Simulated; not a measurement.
# B6F2K6C2, a composed functional: a self-consistent calculation at fixed positions

Program: an electronic-structure code (development build), plane waves with its own PAW datasets. The cell is a known structure type with other elements put in, at an estimated volume. It was generated, and needn't be a real material.

## Input

Lengths are in Å, energies in eV and positions fractional. Keys for the starting density, mixing and convergence are left out.

```yaml
crystal:
  lattice:
    - [3.723463, 2.149741, 5.485162]
    - [-3.723463, 2.149741, 5.485162]
    - [0.0, -4.299483, 5.485162]
  atoms:
    - { symbol: B, position: [0.9237, 0.75, 0.5763] }
    - { symbol: B, position: [0.5763, 0.9237, 0.75] }
    - { symbol: B, position: [0.75, 0.5763, 0.9237] }
    - { symbol: B, position: [0.0763, 0.25, 0.4237] }
    - { symbol: B, position: [0.4237, 0.0763, 0.25] }
    - { symbol: B, position: [0.25, 0.4237, 0.0763] }
    - { symbol: F, position: [0.0, 0.0, 0.0] }
    - { symbol: F, position: [0.5, 0.5, 0.5] }
    - { symbol: K, position: [0.3169, 0.75, 0.1831] }
    - { symbol: K, position: [0.1831, 0.3169, 0.75] }
    - { symbol: K, position: [0.75, 0.1831, 0.3169] }
    - { symbol: K, position: [0.6831, 0.25, 0.8169] }
    - { symbol: K, position: [0.8169, 0.6831, 0.25] }
    - { symbol: K, position: [0.25, 0.8169, 0.6831] }
    - { symbol: C, position: [0.75, 0.75, 0.75] }
    - { symbol: C, position: [0.25, 0.25, 0.25] }
kpoints:
  mp_grid: { grid: [3, 3, 3], shift: [0.5, 0.5, 0.5] }
magnetization:
  spin_polarized: false
scf:
  occupations: { method: fermi_dirac }
  lower_state_search: "off"
hamiltonian:
  pseudopotentials: { kind: paw }
  xc:
    exchange: { pbe: { weight: 1.0, kappa: 0.76, mu: 0.178 } }
    correlation: pbesol
basis:
  ecutwfc: 420
```

## Result

- Free energy: -12206.2143 eV per cell, -762.8884 eV per atom (its zero depends on the PAW datasets)
- Energy extrapolated to zero smearing: -12206.1161 eV per cell
- Valence electrons: 94
- k-points at the start of the run: 6
- Spin: not polarised

Electrons near each atom are the smooth valence density's integral over a sphere (radii in Å: B 1.15, F 0.96, K 1.40, C 1.06). The spheres may overlap, only waves up to 11 Å⁻¹ are summed, and the values aren't ionic charges.

| Atom | Electrons |
|---|---|
| B 1 | 3.30 |
| B 2 | 3.30 |
| B 3 | 3.30 |
| B 4 | 3.30 |
| B 5 | 3.30 |
| B 6 | 3.30 |
| F 7 | 6.69 |
| F 8 | 6.69 |
| K 9 | 7.95 |
| K 10 | 7.95 |
| K 11 | 7.95 |
| K 12 | 7.95 |
| K 13 | 7.95 |
| K 14 | 7.95 |
| C 15 | 5.20 |
| C 16 | 5.20 |

Long-wave Fourier components of the smooth valence density, as its integral over the cell times exp(-iG·r), in electrons:

| h k l | d, Å | Re | Im |
|---|---|---|---|
| 1 0 1 | 5.076 | 9.51 | 0.00 |
| 0 1 1 | 5.076 | 9.51 | 0.00 |
| 1 1 0 | 5.076 | 9.51 | 0.00 |
| 1 -1 0 | 3.724 | 4.94 | 0.00 |
| 0 1 -1 | 3.724 | 4.94 | 0.00 |
| 1 0 -1 | 3.724 | 4.94 | 0.00 |
| 1 1 2 | 3.468 | 14.3 | 0.00 |
| 2 1 1 | 3.468 | 14.3 | 0.00 |
| 1 2 1 | 3.468 | 14.3 | 0.00 |
| 2 0 1 | 3.081 | 12.8 | 0.00 |
| 1 0 2 | 3.081 | -12.8 | 0.00 |
| 2 1 0 | 3.081 | -12.8 | 0.00 |
| 0 1 2 | 3.081 | 12.8 | 0.00 |
| 0 2 1 | 3.081 | -12.8 | 0.00 |

This state isn't known to be the ground state.
